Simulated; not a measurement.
# La2Co2O3Se2, PBE +U: a self-consistent calculation at fixed positions

Program: an electronic-structure code (development build), plane waves with its own PAW datasets. The cell is strained, with displaced atoms. It was generated, and needn't be a real material.

## Input

Lengths are in Å, energies in eV and positions fractional. Keys for the starting density, mixing and convergence are left out.

```yaml
crystal:
  lattice:
    - [0.056052, 4.040736, -0.01128]
    - [4.078949, 0.056052, -0.005565]
    - [2.080097, 2.073928, -9.006975]
  atoms:
    - { symbol: La, position: [0.614853, 0.717434, 0.661423] }
    - { symbol: La, position: [0.302652, 0.331696, 0.392663] }
    - { symbol: Co, position: [0.991853, 0.506107, 0.025693] }
    - { symbol: Co, position: [0.476123, 0.963329, 0.025033] }
    - { symbol: O, position: [0.243164, 0.771697, 0.473305] }
    - { symbol: O, position: [0.720541, 0.285427, 0.499983] }
    - { symbol: O, position: [0.532814, 0.473383, 0.002341] }
    - { symbol: Se, position: [0.124106, 0.100794, 0.827703] }
    - { symbol: Se, position: [0.888455, 0.851758, 0.211785] }
kpoints:
  mp_grid: { grid: [5, 5, 2], shift: [0.0, 0.5, 0.5] }
magnetization:
  spin_polarized: true
scf:
  occupations: { method: fermi_dirac, width: 0.0191 }
hamiltonian:
  pseudopotentials: { kind: paw }
  xc: pbe
  hubbard:
    projectors: atomic
    sites: [{ species: Co, l: d, u: 5.79, j: 0.82 }]
    double_counting: amf
basis:
  ecutwfc: 420
```

## Result

- Free energy: -35405.5392 eV per cell, -3933.9488 eV per atom (its zero depends on the PAW datasets)
- Energy extrapolated to zero smearing: -35405.5392 eV per cell
- Valence electrons: 106
- k-points at the start of the run: 25
- Spin: collinear
- Total spin moment of the cell: about 0.0 μB

Electrons near each atom are the smooth valence density's integral over a sphere (radii in Å: La 1.40, Co 1.39, O 0.95, Se 1.40). The spheres may overlap, only waves up to 11 Å⁻¹ are summed, and the values aren't ionic charges. The spin moments are the program's own, from other spheres that don't overlap.

| Atom | Electrons | Spin moment, μB |
|---|---|---|
| La 1 | 8.18 | 0.00 |
| La 2 | 8.65 | 0.00 |
| Co 3 | 16.41 | 0.77 |
| Co 4 | 16.33 | -0.78 |
| O 5 | 5.75 | 0.00 |
| O 6 | 5.74 | 0.00 |
| O 7 | 5.71 | 0.00 |
| Se 8 | 15.22 | -0.01 |
| Se 9 | 15.21 | -0.01 |

Long-wave Fourier components of the smooth valence density, as its integral over the cell times exp(-iG·r), in electrons:

| h k l | d, Å | Re | Im |
|---|---|---|---|
| 0 0 1 | 8.998 | 24.5 | -5.51 |
| 0 0 2 | 4.499 | 22.6 | -1.94 |
| 0 1 1 | 3.979 | 14.5 | 5.37 |
| 0 1 0 | 3.975 | 7.86 | 6.19 |
| 1 0 1 | 3.946 | 14.2 | -4.22 |
| 1 0 0 | 3.937 | 6.77 | -2.92 |
| 0 1 2 | 3.377 | 0.92 | -1.49 |
| 0 1 -1 | 3.368 | -6.11 | 0.20 |
| 1 0 2 | 3.359 | 2.30 | -0.04 |
| 1 0 -1 | 3.342 | -2.78 | 3.08 |
| 0 0 3 | 2.999 | 5.64 | -10.1 |
| 1 1 1 | 2.910 | -0.50 | -2.10 |
| 1 -1 0 | 2.831 | -1.20 | -5.38 |
| 1 1 2 | 2.774 | -2.61 | 2.82 |

This state isn't known to be the ground state.
